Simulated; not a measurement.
# CaCr2Ge2, a composed functional: a self-consistent calculation at fixed positions

Program: an electronic-structure code (development build), plane waves with its own PAW datasets. The cell is a known structure type with other elements put in, at an estimated volume. It was generated, and needn't be a real material.

## Input

Lengths are in Å, energies in eV and positions fractional. Keys for the starting density, mixing and convergence are left out.

```yaml
crystal:
  lattice:
    - [4.13352727, 0.0, 0.0]
    - [-2.06676364, 3.57974415, 0.0]
    - [0.0, 0.0, 7.10387773]
  atoms:
    - { symbol: Ca, position: [0.0, 0.0, 0.0] }
    - { symbol: Cr, position: [0.3333, 0.6667, 0.6293], spin: 3.0 }
    - { symbol: Cr, position: [0.6667, 0.3333, 0.3707], spin: 3.0 }
    - { symbol: Ge, position: [0.3333, 0.6667, 0.26217] }
    - { symbol: Ge, position: [0.6667, 0.3333, 0.73783] }
kpoints:
  mp_grid: { grid: [3, 3, 2], shift: [0, 0, 0] }
magnetization:
  spin_polarized: true
scf:
  occupations: { method: fermi_dirac }
hamiltonian:
  pseudopotentials: { kind: paw }
  xc: { preset: r2scan0, exx: 0.084 }
basis:
  ecutwfc: 500
```

## Result

The hybrid ran on the mesh above. Its free energy and density were then corrected to a 5×5×3 mesh, by adding the change that an r2SCAN run showed between the two meshes.

- Free energy: -17191.7770 eV per cell, -3438.3554 eV per atom (its zero depends on the PAW datasets)
- Valence electrons: 66
- k-points at the start of the run: 8
- Spin: collinear
- Total spin moment of the cell: about 6.0 μB

Electrons near each atom are the smooth valence density's integral over a sphere (radii in Å: Ca 1.40, Cr 1.40, Ge 1.40). The spheres may overlap, only waves up to 11 Å⁻¹ are summed, and the values aren't ionic charges. The spin moments are the program's own, from other spheres that don't overlap.

| Atom | Electrons | Spin moment, μB |
|---|---|---|
| Ca 1 | 8.44 | -0.09 |
| Cr 2 | 13.22 | 3.28 |
| Cr 3 | 13.22 | 3.28 |
| Ge 4 | 13.19 | -0.34 |
| Ge 5 | 13.19 | -0.34 |

Long-wave Fourier components of the smooth valence density, as its integral over the cell times exp(-iG·r), in electrons:

| h k l | d, Å | Re | Im |
|---|---|---|---|
| 0 0 1 | 7.104 | -11.0 | 0.00 |
| 1 0 0 | 3.580 | -14.7 | 0.00 |
| 0 1 0 | 3.580 | -14.7 | 0.00 |
| 1 -1 0 | 3.580 | -14.7 | 0.00 |
| 0 0 2 | 3.552 | -15.9 | 0.00 |
| 1 0 1 | 3.197 | 8.18 | 0.00 |
| 1 0 -1 | 3.197 | 18.5 | 0.00 |
| 0 1 1 | 3.197 | 18.5 | 0.00 |
| 0 1 -1 | 3.197 | 8.18 | 0.00 |
| 1 -1 1 | 3.197 | 18.5 | 0.00 |
| 1 -1 -1 | 3.197 | 8.19 | 0.00 |
| 0 1 2 | 2.521 | 25.7 | 0.00 |
| 0 1 -2 | 2.521 | 1.84 | 0.00 |
| 1 0 2 | 2.521 | 1.84 | 0.00 |

This state isn't known to be the ground state.
